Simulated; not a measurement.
# TiCs2Cl6, PBEsol with spin-orbit coupling: a self-consistent calculation at fixed positions

Program: an electronic-structure code (development build), plane waves with its own PAW datasets. The cell is strained, with displaced atoms. It was generated, and needn't be a real material.

## Input

Lengths are in Å, energies in eV and positions fractional. Keys for the starting density, mixing and convergence are left out.

```yaml
crystal:
  lattice:
    - [0.016374, 5.173039, 5.153102]
    - [5.181313, -0.024059, 5.193535]
    - [5.137288, 5.169448, 0.019966]
  atoms:
    - { symbol: Ti, position: [0.007951, 0.997146, 0.997971] }
    - { symbol: Cs, position: [0.252301, 0.252651, 0.25132] }
    - { symbol: Cs, position: [0.746113, 0.747654, 0.748503] }
    - { symbol: Cl, position: [0.774492, 0.232299, 0.225017] }
    - { symbol: Cl, position: [0.231717, 0.770346, 0.222539] }
    - { symbol: Cl, position: [0.233803, 0.770527, 0.7736] }
    - { symbol: Cl, position: [0.776625, 0.237705, 0.762976] }
    - { symbol: Cl, position: [0.228803, 0.22337, 0.773378] }
    - { symbol: Cl, position: [0.774634, 0.765289, 0.227072] }
kpoints:
  mp_grid: { grid: [3, 3, 3], shift: [0.5, 0.0, 0.5] }
magnetization:
  noncollinear: true
  spin_orbit: true
scf:
  occupations: { method: fermi_dirac, width: 0.0151 }
hamiltonian:
  pseudopotentials: { kind: paw_fr }
  xc: pbesol
basis:
  ecutwfc: 420
```

## Result

- Free energy: -20035.5530 eV per cell, -2226.1726 eV per atom (its zero depends on the PAW datasets)
- Energy extrapolated to zero smearing: -20035.5530 eV per cell
- Valence electrons: 72
- k-points at the start of the run: 14
- Spin: spinor wavefunctions, with every site's spin moment under 0.01 μB

Electrons near each atom are the smooth valence density's integral over a sphere (radii in Å: Ti 1.40, Cs 1.40, Cl 1.28). The spheres may overlap, only waves up to 11 Å⁻¹ are summed, and the values aren't ionic charges.

| Atom | Electrons |
|---|---|
| Ti 1 | 11.04 |
| Cs 2 | 6.67 |
| Cs 3 | 6.67 |
| Cl 4 | 6.20 |
| Cl 5 | 6.21 |
| Cl 6 | 6.21 |
| Cl 7 | 6.19 |
| Cl 8 | 6.22 |
| Cl 9 | 6.19 |

Long-wave Fourier components of the smooth valence density, as the integral over the cell of the density times exp(-iG·r), in electrons:

| h k l | d, Å | Re | Im |
|---|---|---|---|
| 0 1 0 | 6.007 | 14.1 | 0.17 |
| 1 1 1 | 5.970 | 15.9 | -0.19 |
| 1 0 0 | 5.944 | 14.7 | -0.54 |
| 0 0 1 | 5.939 | 15.0 | 0.19 |
| 1 0 1 | 5.183 | 9.36 | -1.02 |
| 1 1 0 | 5.163 | 9.38 | -1.60 |
| 0 1 1 | 5.151 | 9.38 | 0.96 |
| 1 2 1 | 3.668 | 8.25 | -0.43 |
| 0 1 -1 | 3.665 | 8.23 | 0.21 |
| 1 -1 0 | 3.663 | 8.13 | -0.77 |
| 2 1 1 | 3.651 | 8.31 | -0.83 |
| 1 1 2 | 3.644 | 8.36 | 0.07 |
| 1 0 -1 | 3.625 | 8.24 | -0.78 |
| 1 -1 1 | 3.134 | 6.22 | -0.61 |

This state isn't known to be the ground state.
